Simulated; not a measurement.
# Se13Sm6, r2SCAN: a self-consistent calculation at fixed positions

Program: an electronic-structure code (development build), plane waves with its own PAW datasets. The system is an isolated atom, molecule or cluster in a periodic box.

## Input

Lengths are in Å, energies in eV and positions fractional. Keys for the starting density, mixing and convergence are left out.

```yaml
crystal:
  lattice:
    - [15.549329, 0.0, 0.0]
    - [0.0, 16.131148, 0.0]
    - [0.0, 0.0, 16.251498]
  atoms:
    - { symbol: Se, position: [0.456231226, 0.492371748, 0.254501443] }
    - { symbol: Se, position: [0.693886915, 0.562432054, 0.336391267] }
    - { symbol: Se, position: [0.613871003, 0.330074331, 0.367995331] }
    - { symbol: Se, position: [0.342323158, 0.665798922, 0.389924109] }
    - { symbol: Se, position: [0.588004244, 0.743599792, 0.474169774] }
    - { symbol: Se, position: [0.265994103, 0.436419677, 0.406173423] }
    - { symbol: Se, position: [0.506234712, 0.504243449, 0.502185245] }
    - { symbol: Se, position: [0.734005897, 0.572524676, 0.58569312] }
    - { symbol: Sm, position: [0.523098981, 0.613008399, 0.359550195] }
    - { symbol: Se, position: [0.426918131, 0.256400208, 0.523497286] }
    - { symbol: Se, position: [0.661548143, 0.337386811, 0.608960832] }
    - { symbol: Sm, position: [0.448685405, 0.376910509, 0.388551176] }
    - { symbol: Sm, position: [0.681929334, 0.452992594, 0.475254809] }
    - { symbol: Se, position: [0.394101938, 0.682796372, 0.637727002] }
    - { symbol: Se, position: [0.309892015, 0.450431565, 0.667733265] }
    - { symbol: Se, position: [0.543849415, 0.516056996, 0.745498557] }
    - { symbol: Sm, position: [0.328711401, 0.548077441, 0.523978516] }
    - { symbol: Sm, position: [0.564786142, 0.632896307, 0.611287379] }
    - { symbol: Sm, position: [0.481314553, 0.394800617, 0.639026445] }
kpoints:
  mp_grid: { grid: [1, 1, 1], shift: [0.0, 0.0, 0.0] }
magnetization:
  spin_polarized: false
scf:
  occupations: { method: fermi_dirac }
hamiltonian:
  pseudopotentials: { kind: paw }
  xc: r2scan
basis:
  ecutwfc: 500
```

## Result

- Free energy: -120749.7828 eV per cell, -6355.2517 eV per atom (its zero depends on the PAW datasets)
- Energy extrapolated to zero smearing: -120749.0904 eV per cell
- Valence electrons: 304
- k-points at the start of the run: 1
- Spin: not polarised

Electrons near each atom are the smooth valence density's integral over a sphere (radii in Å: Se 1.40, Sm 1.40). The spheres may overlap, only waves up to 11 Å⁻¹ are summed, and the values aren't ionic charges.

| Atom | Electrons |
|---|---|
| Se 1 | 14.88 |
| Se 2 | 14.88 |
| Se 3 | 14.92 |
| Se 4 | 14.81 |
| Se 5 | 14.82 |
| Se 6 | 14.85 |
| Se 7 | 15.30 |
| Se 8 | 14.90 |
| Sm 9 | 13.61 |
| Se 10 | 14.80 |
| Se 11 | 14.81 |
| Sm 12 | 13.63 |
| Sm 13 | 13.63 |
| Se 14 | 14.82 |
| Se 15 | 14.89 |
| Se 16 | 14.87 |
| Sm 17 | 13.61 |
| Sm 18 | 13.62 |
| Sm 19 | 13.60 |

Long-wave Fourier components of the smooth valence density, as its integral over the cell times exp(-iG·r), in electrons:

| h k l | d, Å | Re | Im |
|---|---|---|---|
| 0 0 1 | 16.252 | -210 | -0.37 |
| 0 1 0 | 16.131 | -212 | 5.34 |
| 1 0 0 | 15.549 | -202 | 4.95 |
| 0 1 1 | 11.449 | 137 | -2.06 |
| 0 1 -1 | 11.449 | 136 | -3.79 |
| 1 0 1 | 11.235 | 135 | -5.74 |
| 1 0 -1 | 11.235 | 133 | -4.54 |
| 1 1 0 | 11.195 | 134 | -5.81 |
| 1 -1 0 | 11.195 | 135 | 0.60 |
| 1 1 1 | 9.219 | -75.8 | 4.64 |
| 1 1 -1 | 9.219 | -79.7 | 3.78 |
| 1 -1 1 | 9.219 | -82.0 | 1.16 |
| 1 -1 -1 | 9.219 | -79.5 | 2.17 |
| 0 0 2 | 8.126 | 41.0 | 1.32 |

This state isn't known to be the ground state.
